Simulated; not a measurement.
# Ba2Al2Ge2H2, PBE: a self-consistent calculation at fixed positions

Program: an electronic-structure code (development build), plane waves with its own PAW datasets. The cell is a known structure type with other elements put in, at an estimated volume, with no exact symmetry. It was generated, and needn't be a real material.

## Input

Lengths are in Å, energies in eV and positions fractional. Keys for the starting density, mixing and convergence are left out.

```yaml
crystal:
  lattice:
    - [2.12932097, 3.68885371, -5.03074139]
    - [-2.25351314, 3.93285941, 0.12429602]
    - [2.03661415, 3.97993571, 5.20210967]
  atoms:
    - { symbol: Ba, position: [0.006864, 0.991273, 0.996866] }
    - { symbol: Ba, position: [0.512523, 0.971218, 0.519015] }
    - { symbol: Al, position: [0.064726, 0.6748, 0.601715] }
    - { symbol: Al, position: [0.57512, 0.667994, 0.109378] }
    - { symbol: Ge, position: [0.430899, 0.371532, 0.881852] }
    - { symbol: Ge, position: [0.944922, 0.315897, 0.398047] }
    - { symbol: H, position: [0.391716, 0.658735, 0.271926] }
    - { symbol: H, position: [0.894173, 0.652497, 0.772214] }
kpoints:
  mp_grid: { grid: [3, 5, 3], shift: [0.5, 0.5, 0.0] }
magnetization:
  spin_polarized: false
scf:
  occupations: { method: fermi_dirac, width: 0.0384 }
  lower_state_search: "off"
hamiltonian:
  pseudopotentials: { kind: paw }
  xc: pbe
basis:
  ecutwfc: 420
```

## Result

- Free energy: -21599.6666 eV per cell, -2699.9583 eV per atom (its zero depends on the PAW datasets)
- Energy extrapolated to zero smearing: -21599.6666 eV per cell
- Valence electrons: 56
- k-points at the start of the run: 23
- Spin: not polarised

Electrons near each atom are the smooth valence density's integral over a sphere (radii in Å: Ba 1.40, Al 1.40, Ge 1.40, H 0.66). The spheres may overlap, only waves up to 11 Å⁻¹ are summed, and the values aren't ionic charges.

| Atom | Electrons |
|---|---|
| Ba 1 | 7.40 |
| Ba 2 | 7.42 |
| Al 3 | 2.20 |
| Al 4 | 2.10 |
| Ge 5 | 12.99 |
| Ge 6 | 13.01 |
| H 7 | 0.67 |
| H 8 | 0.69 |

Long-wave Fourier components of the smooth valence density, as its integral over the cell times exp(-iG·r), in electrons:

| h k l | d, Å | Re | Im |
|---|---|---|---|
| 0 0 1 | 6.044 | -0.83 | 1.94 |
| 1 0 0 | 5.973 | 0.48 | -0.67 |
| 1 0 -1 | 5.110 | -12.0 | 5.06 |
| 0 1 1 | 4.229 | -2.82 | -0.25 |
| 1 1 0 | 4.055 | 2.89 | -1.08 |
| 1 1 1 | 3.876 | -2.44 | 16.3 |
| 0 1 0 | 3.855 | -4.26 | -13.7 |
| 1 0 1 | 3.713 | -2.53 | -17.0 |
| 0 1 2 | 3.173 | 23.3 | -14.6 |
| 1 -1 -1 | 3.141 | 11.7 | -19.0 |
| 1 0 -2 | 3.111 | 1.00 | -0.25 |
| 2 0 -1 | 3.082 | -0.10 | 0.40 |
| 0 0 2 | 3.022 | 9.17 | 17.8 |
| 1 1 -1 | 3.018 | 22.6 | 13.5 |

This state isn't known to be the ground state.
